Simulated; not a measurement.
# Pb2Cl2As2H2, r2SCAN: a self-consistent calculation at fixed positions

Program: an electronic-structure code (development build), plane waves with its own PAW datasets. The cell is a known structure type with other elements put in, then strained and with its atoms displaced. It was generated, and needn't be a real material.

## Input

Lengths are in Å, energies in eV and positions fractional. Keys for the starting density, mixing and convergence are left out.

```yaml
crystal:
  lattice:
    - [-0.062679, 4.324333, -0.143904]
    - [5.66085, -2.247165, 0.217424]
    - [-2.402312, 2.426375, -6.878236]
  atoms:
    - { symbol: Pb, position: [0.175599, 0.094901, 0.756179] }
    - { symbol: Pb, position: [0.838946, 0.90355, 0.236395] }
    - { symbol: Cl, position: [0.43949, 0.675297, 0.808835] }
    - { symbol: Cl, position: [0.566059, 0.324654, 0.190621] }
    - { symbol: As, position: [0.190517, 0.799283, 0.40912] }
    - { symbol: As, position: [0.796286, 0.196095, 0.5972] }
    - { symbol: H, position: [0.108842, 0.625464, 0.406141] }
    - { symbol: H, position: [0.887669, 0.373728, 0.588244] }
kpoints:
  mp_grid: { grid: [5, 4, 3], shift: [0.0, 0.0, 0.5] }
magnetization:
  spin_polarized: false
scf:
  occupations: { method: fermi_dirac, width: 0.0354 }
  lower_state_search: "off"
hamiltonian:
  pseudopotentials: { kind: paw }
  xc: r2scan
basis:
  ecutwfc: 500
```

## Result

- Free energy: -35757.2785 eV per cell, -4469.6598 eV per atom (its zero depends on the PAW datasets)
- Energy extrapolated to zero smearing: -35757.2688 eV per cell
- Valence electrons: 74
- k-points at the start of the run: 31
- Spin: not polarised

Electrons near each atom are the smooth valence density's integral over a sphere (radii in Å: Pb 1.40, Cl 1.28, As 1.40, H 0.66). The spheres may overlap, only waves up to 11 Å⁻¹ are summed, and the values aren't ionic charges.

| Atom | Electrons |
|---|---|
| Pb 1 | 12.15 |
| Pb 2 | 12.07 |
| Cl 3 | 6.15 |
| Cl 4 | 6.15 |
| As 5 | 14.99 |
| As 6 | 14.96 |
| H 7 | 1.80 |
| H 8 | 1.54 |

Long-wave Fourier components of the smooth valence density, as its integral over the cell times exp(-iG·r), in electrons:

| h k l | d, Å | Re | Im |
|---|---|---|---|
| 0 0 1 | 6.732 | -18.2 | 0.47 |
| 0 1 0 | 5.268 | 20.1 | 0.21 |
| 0 1 -1 | 5.115 | -23.6 | -0.52 |
| 1 -1 1 | 4.057 | 9.38 | 0.00 |
| 1 0 0 | 3.900 | 9.18 | 0.05 |
| 1 0 1 | 3.750 | -3.24 | -0.79 |
| 1 -1 0 | 3.646 | -2.87 | -1.30 |
| 0 1 1 | 3.581 | 9.39 | 0.28 |
| 0 1 -2 | 3.439 | 15.2 | 1.78 |
| 0 0 2 | 3.366 | -13.7 | -1.08 |
| 1 -1 2 | 3.326 | -14.4 | 0.03 |
| 1 0 -1 | 3.093 | -13.1 | 1.31 |
| 1 0 2 | 2.879 | 21.6 | 0.00 |
| 1 -2 1 | 2.858 | 23.5 | -0.20 |

This state isn't known to be the ground state.
